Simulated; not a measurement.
# Ni6Ti2, r2SCAN: a self-consistent calculation at fixed positions

Program: an electronic-structure code (development build), plane waves with its own PAW datasets. The cell is a known structure type with other elements put in, then strained and with its atoms displaced. It was generated, and needn't be a real material.

## Input

Lengths are in Å, energies in eV and positions fractional. Keys for the starting density, mixing and convergence are left out.

```yaml
crystal:
  lattice:
    - [5.078882, 0.02787, -0.017414]
    - [0.023207, 4.265939, 0.006993]
    - [-0.015538, 0.007494, 4.482401]
  atoms:
    - { symbol: Ni, position: [0.25028, 0.995558, 0.819939] }
    - { symbol: Ni, position: [0.747196, 0.00207, 0.835113] }
    - { symbol: Ni, position: [0.762689, 0.504204, 0.183965] }
    - { symbol: Ni, position: [0.25789, 0.499987, 0.1801] }
    - { symbol: Ti, position: [0.993561, 0.997879, 0.339948] }
    - { symbol: Ti, position: [0.488371, 0.509455, 0.682439] }
    - { symbol: Ni, position: [0.010135, 0.50517, 0.678839] }
    - { symbol: Ni, position: [0.506304, 0.004029, 0.33326] }
kpoints:
  mp_grid: { grid: [4, 4, 4], shift: [0.5, 0.5, 0.0] }
magnetization:
  spin_polarized: false
scf:
  occupations: { method: fermi_dirac, width: 0.015 }
  lower_state_search: "off"
hamiltonian:
  pseudopotentials: { kind: paw }
  xc: r2scan
basis:
  ecutwfc: 500
```

## Result

- Free energy: -40083.2909 eV per cell, -5010.4114 eV per atom (its zero depends on the PAW datasets)
- Energy extrapolated to zero smearing: -40083.2893 eV per cell
- Valence electrons: 132
- k-points at the start of the run: 32
- Spin: not polarised

Electrons near each atom are the smooth valence density's integral over a sphere (radii in Å: Ni 1.38, Ti 1.40). The spheres may overlap, only waves up to 11 Å⁻¹ are summed, and the values aren't ionic charges.

| Atom | Electrons |
|---|---|
| Ni 1 | 17.93 |
| Ni 2 | 17.89 |
| Ni 3 | 17.90 |
| Ni 4 | 17.89 |
| Ti 5 | 11.15 |
| Ti 6 | 11.15 |
| Ni 7 | 17.91 |
| Ni 8 | 17.88 |

Long-wave Fourier components of the smooth valence density, as its integral over the cell times exp(-iG·r), in electrons:

| h k l | d, Å | Re | Im |
|---|---|---|---|
| 1 0 0 | 5.079 | 0.17 | -0.74 |
| 0 0 1 | 4.482 | 4.25 | 0.32 |
| 0 1 0 | 4.266 | 0.02 | 1.43 |
| 1 0 -1 | 3.372 | -2.90 | -9.75 |
| 1 0 1 | 3.349 | 2.89 | 11.9 |
| 1 1 0 | 3.284 | -13.3 | 2.90 |
| 1 -1 0 | 3.249 | -13.8 | 1.90 |
| 0 1 1 | 3.095 | -1.28 | 12.1 |
| 0 1 -1 | 3.085 | 0.51 | -12.2 |
| 1 1 -1 | 2.651 | 5.25 | -0.73 |
| 1 1 1 | 2.647 | 5.87 | 1.15 |
| 1 -1 -1 | 2.639 | 5.81 | 1.34 |
| 1 -1 1 | 2.622 | 5.01 | -0.05 |
| 2 0 0 | 2.539 | -12.4 | 1.66 |

This state isn't known to be the ground state.
